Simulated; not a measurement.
# TlS4Ag, PBE: a self-consistent calculation at fixed positions

Program: an electronic-structure code (development build), plane waves with its own PAW datasets. The cell is a known structure type with other elements put in, then strained and with its atoms displaced. It was generated, and needn't be a real material.

## Input

Lengths are in Å, energies in eV and positions fractional. Keys for the starting density, mixing and convergence are left out.

```yaml
crystal:
  lattice:
    - [0.133514, -0.119689, 4.315278]
    - [5.750629, -5.704474, 2.493294]
    - [5.687209, 5.774568, -2.139312]
  atoms:
    - { symbol: Tl, position: [0.001919, 0.001278, 0.987315] }
    - { symbol: S, position: [0.412654, 0.015354, 0.287702] }
    - { symbol: S, position: [0.560837, 0.289631, 0.989696] }
    - { symbol: S, position: [0.155983, 0.985201, 0.722164] }
    - { symbol: S, position: [0.858491, 0.710556, 0.016013] }
    - { symbol: Ag, position: [0.758963, 0.493529, 0.520485] }
kpoints:
  mp_grid: { grid: [5, 3, 3], shift: [0.0, 0.0, 0.0] }
magnetization:
  spin_polarized: false
scf:
  occupations: { method: gaussian, width: 0.0521 }
  lower_state_search: "off"
hamiltonian:
  pseudopotentials: { kind: paw }
  xc: pbe
basis:
  ecutwfc: 420
```

## Result

- Free energy: -22634.0865 eV per cell, -3772.3477 eV per atom (its zero depends on the PAW datasets)
- Energy extrapolated to zero smearing: -22634.0702 eV per cell
- Valence electrons: 56
- k-points at the start of the run: 23
- Spin: not polarised

Electrons near each atom are the smooth valence density's integral over a sphere (radii in Å: Tl 1.40, S 1.32, Ag 1.40). The spheres may overlap, only waves up to 11 Å⁻¹ are summed, and the values aren't ionic charges.

| Atom | Electrons |
|---|---|
| Tl 1 | 11.24 |
| S 2 | 4.85 |
| S 3 | 4.91 |
| S 4 | 4.96 |
| S 5 | 4.83 |
| Ag 6 | 17.64 |

Long-wave Fourier components of the smooth valence density, as its integral over the cell times exp(-iG·r), in electrons:

| h k l | d, Å | Re | Im |
|---|---|---|---|
| 0 0 1 | 8.109 | 2.69 | 3.07 |
| 0 1 0 | 7.989 | 2.11 | -0.84 |
| 0 1 1 | 5.710 | 22.5 | -0.60 |
| 0 1 -1 | 5.673 | 22.5 | 1.76 |
| 1 1 0 | 4.113 | 6.49 | -15.1 |
| 1 1 -1 | 4.101 | 5.12 | 13.3 |
| 0 0 2 | 4.055 | 23.5 | -2.23 |
| 0 2 0 | 3.995 | 24.1 | 1.08 |
| 1 0 0 | 3.951 | 7.35 | 13.8 |
| 1 0 -1 | 3.947 | 7.62 | -14.9 |
| 0 1 2 | 3.625 | -12.2 | 4.67 |
| 0 1 -2 | 3.606 | -14.4 | -5.97 |
| 0 2 1 | 3.593 | -14.5 | 1.39 |
| 0 2 -1 | 3.574 | -11.3 | -3.82 |

This state isn't known to be the ground state.
